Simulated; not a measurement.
# As4I2Rb2, r2SCAN: a self-consistent calculation at fixed positions

Program: an electronic-structure code (development build), plane waves with its own PAW datasets. The cell is a known structure type with other elements put in, then strained and with its atoms displaced. It was generated, and needn't be a real material.

## Input

Lengths are in Å, energies in eV and positions fractional. Keys for the starting density, mixing and convergence are left out.

```yaml
crystal:
  lattice:
    - [-0.06698, 4.85829, 4.915918]
    - [4.628425, 0.051186, 4.797752]
    - [4.637521, 4.749221, 0.042089]
  atoms:
    - { symbol: As, position: [0.135594, 0.116341, 0.137593] }
    - { symbol: As, position: [0.619854, 0.123687, 0.125904] }
    - { symbol: As, position: [0.12271, 0.127703, 0.623757] }
    - { symbol: As, position: [0.1222, 0.61872, 0.129611] }
    - { symbol: I, position: [0.997766, 0.005306, 0.994692] }
    - { symbol: I, position: [0.257795, 0.244737, 0.242357] }
    - { symbol: Rb, position: [0.500225, 0.50672, 0.492584] }
    - { symbol: Rb, position: [0.756367, 0.747418, 0.753297] }
kpoints:
  mp_grid: { grid: [3, 4, 4], shift: [0.5, 0.0, 0.5] }
magnetization:
  spin_polarized: false
scf:
  occupations: { method: fermi_dirac }
  lower_state_search: "off"
hamiltonian:
  pseudopotentials: { kind: paw }
  xc: r2scan
basis:
  ecutwfc: 500
```

## Result

- Free energy: -41038.8564 eV per cell, -5129.8570 eV per atom (its zero depends on the PAW datasets)
- Energy extrapolated to zero smearing: -41038.8154 eV per cell
- Valence electrons: 112
- k-points at the start of the run: 24
- Spin: not polarised

Electrons near each atom are the smooth valence density's integral over a sphere (radii in Å: As 1.40, I 1.40, Rb 1.40). The spheres may overlap, only waves up to 11 Å⁻¹ are summed, and the values aren't ionic charges.

| Atom | Electrons |
|---|---|
| As 1 | 15.51 |
| As 2 | 15.37 |
| As 3 | 15.50 |
| As 4 | 15.43 |
| I 5 | 16.55 |
| I 6 | 17.04 |
| Rb 7 | 7.44 |
| Rb 8 | 7.44 |

Long-wave Fourier components of the smooth valence density, as its integral over the cell times exp(-iG·r), in electrons:

| h k l | d, Å | Re | Im |
|---|---|---|---|
| 1 0 0 | 5.607 | 25.0 | -26.5 |
| 1 1 1 | 5.501 | 23.8 | 27.7 |
| 0 0 1 | 5.441 | 25.5 | -26.8 |
| 0 1 0 | 5.428 | 26.3 | -26.0 |
| 1 1 0 | 4.833 | -1.42 | -0.19 |
| 1 0 1 | 4.776 | -2.62 | 1.43 |
| 0 1 1 | 4.666 | -0.22 | -1.00 |
| 2 1 1 | 3.455 | 31.8 | 1.46 |
| 1 0 -1 | 3.384 | 31.2 | -1.45 |
| 1 -1 0 | 3.357 | 30.9 | -1.45 |
| 0 1 -1 | 3.342 | 30.8 | -0.02 |
| 1 2 1 | 3.331 | 30.8 | 0.19 |
| 1 1 2 | 3.318 | 30.8 | 3.33 |
| 2 1 0 | 2.945 | -8.58 | -7.89 |

This state isn't known to be the ground state.
